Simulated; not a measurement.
# Ga4Li4S8, r2SCAN: a self-consistent calculation at fixed positions

Program: an electronic-structure code (development build), plane waves with its own PAW datasets. The cell is strained, with displaced atoms. It was generated, and needn't be a real material.

## Input

Lengths are in Å, energies in eV and positions fractional. Keys for the starting density, mixing and convergence are left out.

```yaml
crystal:
  lattice:
    - [6.531701, -0.00684, -0.130073]
    - [-0.008258, 7.752185, -0.022766]
    - [-0.124166, -0.018002, 6.282484]
  atoms:
    - { symbol: Ga, position: [0.08141, 0.876496, 0.627965] }
    - { symbol: Ga, position: [0.923965, 0.128227, 0.128102] }
    - { symbol: Ga, position: [0.443035, 0.37417, 0.138743] }
    - { symbol: Ga, position: [0.576915, 0.62163, 0.621542] }
    - { symbol: Li, position: [0.43959, 0.861714, 0.134928] }
    - { symbol: Li, position: [0.572243, 0.121436, 0.616567] }
    - { symbol: Li, position: [0.079348, 0.36938, 0.59857] }
    - { symbol: Li, position: [0.911374, 0.610752, 0.106426] }
    - { symbol: S, position: [0.067325, 0.885185, 0.011897] }
    - { symbol: S, position: [0.942342, 0.117467, 0.499841] }
    - { symbol: S, position: [0.442759, 0.375423, 0.493939] }
    - { symbol: S, position: [0.559328, 0.604713, 0.96976] }
    - { symbol: S, position: [0.916037, 0.636344, 0.511682] }
    - { symbol: S, position: [0.090141, 0.371567, 0.021167] }
    - { symbol: S, position: [0.594163, 0.127457, 0.989433] }
    - { symbol: S, position: [0.398816, 0.870233, 0.495566] }
kpoints:
  mp_grid: { grid: [3, 3, 3], shift: [0.0, 0.0, 0.0] }
magnetization:
  spin_polarized: false
scf:
  occupations: { method: fermi_dirac }
  lower_state_search: "off"
hamiltonian:
  pseudopotentials: { kind: paw }
  xc: r2scan
basis:
  ecutwfc: 500
```

## Result

- Free energy: -23246.4481 eV per cell, -1452.9030 eV per atom (its zero depends on the PAW datasets)
- Energy extrapolated to zero smearing: -23246.4481 eV per cell
- Valence electrons: 112
- k-points at the start of the run: 14
- Spin: not polarised

Electrons near each atom are the smooth valence density's integral over a sphere (radii in Å: Ga 1.40, Li 1.40, S 1.32). The spheres may overlap, only waves up to 11 Å⁻¹ are summed, and the values aren't ionic charges.

| Atom | Electrons |
|---|---|
| Ga 1 | 12.31 |
| Ga 2 | 12.31 |
| Ga 3 | 12.27 |
| Ga 4 | 12.32 |
| Li 5 | 2.90 |
| Li 6 | 3.02 |
| Li 7 | 2.94 |
| Li 8 | 2.93 |
| S 9 | 5.41 |
| S 10 | 5.48 |
| S 11 | 5.49 |
| S 12 | 5.52 |
| S 13 | 5.42 |
| S 14 | 5.41 |
| S 15 | 5.40 |
| S 16 | 5.44 |

Long-wave Fourier components of the smooth valence density, as the integral over the cell of the density times exp(-iG·r), in electrons:

| h k l | d, Å | Re | Im |
|---|---|---|---|
| 0 1 0 | 7.752 | -0.26 | -0.87 |
| 1 0 0 | 6.528 | -0.60 | 0.70 |
| 0 0 1 | 6.279 | -1.27 | -0.89 |
| 1 -1 0 | 4.999 | 22.8 | -1.95 |
| 1 1 0 | 4.988 | 25.6 | -1.25 |
| 0 1 -1 | 4.893 | 18.6 | -17.8 |
| 0 1 1 | 4.865 | -18.9 | -17.2 |
| 1 0 -1 | 4.618 | 0.45 | 1.91 |
| 1 0 1 | 4.438 | 0.17 | 1.70 |
| 1 1 -1 | 3.972 | -7.15 | 8.43 |
| 1 -1 -1 | 3.962 | -8.92 | 8.17 |
| 0 2 0 | 3.876 | 0.83 | 0.14 |
| 1 -1 1 | 3.861 | 6.94 | 8.35 |
| 1 1 1 | 3.842 | 7.89 | 7.45 |

This state isn't known to be the ground state.
